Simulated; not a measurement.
# NaBa2ReO6, a composed functional: a self-consistent calculation at fixed positions

Program: an electronic-structure code (development build), plane waves with its own PAW datasets. The cell is strained, with displaced atoms. It was generated, and needn't be a real material.

## Input

Lengths are in Å, energies in eV and positions fractional. Keys for the starting density, mixing and convergence are left out.

```yaml
crystal:
  lattice:
    - [-0.030902, 4.309061, 4.100728]
    - [4.225516, -0.078401, 4.148227]
    - [4.098454, 4.229497, 0.048662]
  atoms:
    - { symbol: Na, position: [0.50309, 0.503166, 0.494698] }
    - { symbol: Ba, position: [0.24943, 0.255692, 0.249003] }
    - { symbol: Ba, position: [0.750444, 0.747231, 0.75896] }
    - { symbol: Re, position: [0.995264, 0.998771, 0.000825] }
    - { symbol: O, position: [0.776692, 0.2256, 0.219715] }
    - { symbol: O, position: [0.229277, 0.773328, 0.225872] }
    - { symbol: O, position: [0.226641, 0.76687, 0.779359] }
    - { symbol: O, position: [0.774237, 0.22622, 0.772607] }
    - { symbol: O, position: [0.223693, 0.222231, 0.774559] }
    - { symbol: O, position: [0.768007, 0.78261, 0.223544] }
kpoints:
  mp_grid: { grid: [4, 4, 4], shift: [0.5, 0.5, 0.5] }
magnetization:
  spin_polarized: false
scf:
  occupations: { method: fermi_dirac }
  lower_state_search: "off"
hamiltonian:
  pseudopotentials: { kind: paw }
  xc: { exchange: { rpbe: 0.34, pbe: 0.66 }, correlation: pbesol }
basis:
  ecutwfc: 420
```

## Result

- Free energy: -27727.7447 eV per cell, -2772.7745 eV per atom (its zero depends on the PAW datasets)
- Energy extrapolated to zero smearing: -27727.7447 eV per cell
- Valence electrons: 80
- k-points at the start of the run: 32
- Spin: not polarised

Electrons near each atom are the smooth valence density's integral over a sphere (radii in Å: Na 1.40, Ba 1.40, Re 1.40, O 0.95). The spheres may overlap, only waves up to 11 Å⁻¹ are summed, and the values aren't ionic charges.

| Atom | Electrons |
|---|---|
| Na 1 | 8.58 |
| Ba 2 | 7.34 |
| Ba 3 | 7.34 |
| Re 4 | 14.99 |
| O 5 | 5.73 |
| O 6 | 5.67 |
| O 7 | 5.71 |
| O 8 | 5.69 |
| O 9 | 5.74 |
| O 10 | 5.77 |

Long-wave Fourier components of the smooth valence density, as its integral over the cell times exp(-iG·r), in electrons:

| h k l | d, Å | Re | Im |
|---|---|---|---|
| 0 1 0 | 4.938 | 8.33 | 0.26 |
| 1 0 0 | 4.861 | 8.30 | 0.44 |
| 1 1 1 | 4.820 | 8.44 | 0.44 |
| 0 0 1 | 4.743 | 9.12 | -0.28 |
| 1 0 1 | 4.306 | 17.9 | 0.97 |
| 0 1 1 | 4.174 | 18.1 | 0.20 |
| 1 1 0 | 4.099 | 18.1 | 0.12 |
| 1 -1 0 | 3.055 | 13.4 | 1.04 |
| 2 1 1 | 2.970 | 13.0 | -0.09 |
| 0 1 -1 | 2.968 | 13.1 | 0.25 |
| 1 2 1 | 2.959 | 13.1 | -0.54 |
| 1 1 2 | 2.943 | 12.9 | 0.05 |
| 1 0 -1 | 2.891 | 12.7 | -0.12 |
| 1 -1 1 | 2.610 | -0.13 | -0.01 |

This state isn't known to be the ground state.
